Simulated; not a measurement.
# Os2P4, PBE +U: a self-consistent calculation at fixed positions

Program: an electronic-structure code (development build), plane waves with its own PAW datasets. The cell is a known structure type with other elements put in, at an estimated volume. It was generated, and needn't be a real material.

## Input

Lengths are in Å, energies in eV and positions fractional. Keys for the starting density, mixing and convergence are left out.

```yaml
crystal:
  lattice:
    - [5.242891, 0.0, 0.0]
    - [0.0, 5.997135, 0.0]
    - [0.0, 0.0, 2.918832]
  atoms:
    - { symbol: Os, position: [0.0, 0.0, 0.0], spin: 2, spin_axis: [0.75658, 0.63491, 0.15648] }
    - { symbol: Os, position: [0.5, 0.5, 0.5], spin: 2, spin_axis: [0.55678, -0.55195, -0.62077] }
    - { symbol: P, position: [0.1701, 0.3671, 0.0] }
    - { symbol: P, position: [0.8299, 0.6329, 0.0] }
    - { symbol: P, position: [0.6701, 0.1329, 0.5] }
    - { symbol: P, position: [0.3299, 0.8671, 0.5] }
kpoints:
  mp_grid: { grid: [4, 3, 6], shift: [0.5, 0.5, 0.5] }
magnetization:
  noncollinear: true
  spin_orbit: false
scf:
  occupations: { method: fermi_dirac, width: 0.0194 }
hamiltonian:
  pseudopotentials: { kind: paw }
  xc: pbe
  hubbard:
    projectors: all-electron-ortho-atomic
    sites: [{ species: Os, l: d, u_eff: 1.23 }]
basis:
  ecutwfc: 420
```

## Result

- Free energy: -25792.5686 eV per cell, -4298.7614 eV per atom (its zero depends on the PAW datasets)
- Energy extrapolated to zero smearing: -25792.5686 eV per cell
- Valence electrons: 52
- k-points at the start of the run: 36
- Spin: spinor wavefunctions, with every site's spin moment under 0.01 μB

Electrons near each atom are the smooth valence density's integral over a sphere (radii in Å: Os 1.40, P 1.39). The spheres may overlap, only waves up to 11 Å⁻¹ are summed, and the values aren't ionic charges.

| Atom | Electrons |
|---|---|
| Os 1 | 15.28 |
| Os 2 | 15.28 |
| P 3 | 4.87 |
| P 4 | 4.87 |
| P 5 | 4.87 |
| P 6 | 4.87 |

Eigenvalues of the Hubbard occupation matrices (spin and orbital together):

- Os 1 5d: 0.57 0.57 0.64 0.64 0.66 0.66 0.85 0.85 0.87 0.87
- Os 2 5d: 0.57 0.57 0.64 0.64 0.66 0.66 0.85 0.85 0.87 0.87

Long-wave Fourier components of the smooth valence density, as its integral over the cell times exp(-iG·r), in electrons:

| h k l | d, Å | Re | Im |
|---|---|---|---|
| 1 1 0 | 3.947 | 19.3 | 0.00 |
| 1 -1 0 | 3.947 | 19.3 | 0.00 |
| 0 2 0 | 2.999 | 17.4 | 0.00 |
| 0 1 1 | 2.624 | 12.4 | 0.00 |
| 0 1 -1 | 2.624 | 12.4 | 0.00 |
| 2 0 0 | 2.621 | 12.9 | 0.00 |
| 1 2 0 | 2.603 | 3.98 | 0.00 |
| 1 -2 0 | 2.603 | -3.98 | 0.00 |
| 1 0 1 | 2.550 | 17.4 | 0.00 |
| 1 0 -1 | 2.550 | 17.4 | 0.00 |
| 2 1 0 | 2.402 | -2.27 | 0.00 |
| 2 -1 0 | 2.402 | 2.27 | 0.00 |
| 1 1 1 | 2.347 | -2.14 | 0.00 |
| 1 1 -1 | 2.347 | -2.14 | 0.00 |

This state isn't known to be the ground state.
